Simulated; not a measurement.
# IrSi, r2SCAN: a self-consistent calculation at fixed positions

Program: an electronic-structure code (development build), plane waves with its own PAW datasets. The cell is a known structure type with other elements put in, at an estimated volume. It was generated, and needn't be a real material.

## Input

Lengths are in Å, energies in eV and positions fractional. Keys for the starting density, mixing and convergence are left out.

```yaml
crystal:
  lattice:
    - [2.961459, 0.0, 0.0]
    - [0.0, 2.961459, 0.0]
    - [0.0, 0.0, 2.961459]
  atoms:
    - { symbol: Ir, position: [0.5, 0.5, 0.5] }
    - { symbol: Si, position: [0.0, 0.0, 0.0] }
kpoints:
  mp_grid: { grid: [6, 6, 6], shift: [0.0, 0.0, 0.0] }
magnetization:
  spin_polarized: false
scf:
  occupations: { method: fermi_dirac }
  lower_state_search: "off"
hamiltonian:
  pseudopotentials: { kind: paw }
  xc: r2scan
basis:
  ecutwfc: 500
```

## Result

- Free energy: -12588.2074 eV per cell, -6294.1037 eV per atom (its zero depends on the PAW datasets)
- Energy extrapolated to zero smearing: -12588.1728 eV per cell
- Valence electrons: 21
- k-points at the start of the run: 20
- Spin: not polarised

Electrons near each atom are the smooth valence density's integral over a sphere (radii in Å: Ir 1.40, Si 1.40). The spheres may overlap, only waves up to 11 Å⁻¹ are summed, and the values aren't ionic charges.

| Atom | Electrons |
|---|---|
| Ir 1 | 16.36 |
| Si 2 | 3.87 |

Long-wave Fourier components of the smooth valence density, as the integral over the cell of the density times exp(-iG·r), in electrons:

| h k l | d, Å | Re | Im |
|---|---|---|---|
| 0 0 1 | 2.962 | -8.87 | 0.00 |
| 0 1 0 | 2.962 | -8.87 | 0.00 |
| 1 0 0 | 2.962 | -8.87 | 0.00 |
| 0 1 1 | 2.094 | 6.24 | 0.00 |
| 0 1 -1 | 2.094 | 6.24 | 0.00 |
| 1 0 1 | 2.094 | 6.24 | 0.00 |
| 1 0 -1 | 2.094 | 6.24 | 0.00 |
| 1 1 0 | 2.094 | 6.24 | 0.00 |
| 1 -1 0 | 2.094 | 6.24 | 0.00 |
| 1 1 1 | 1.710 | -4.25 | 0.00 |
| 1 1 -1 | 1.710 | -4.25 | 0.00 |
| 1 -1 1 | 1.710 | -4.25 | 0.00 |
| 1 -1 -1 | 1.710 | -4.25 | 0.00 |
| 0 0 2 | 1.481 | 2.54 | 0.00 |

This state isn't known to be the ground state.
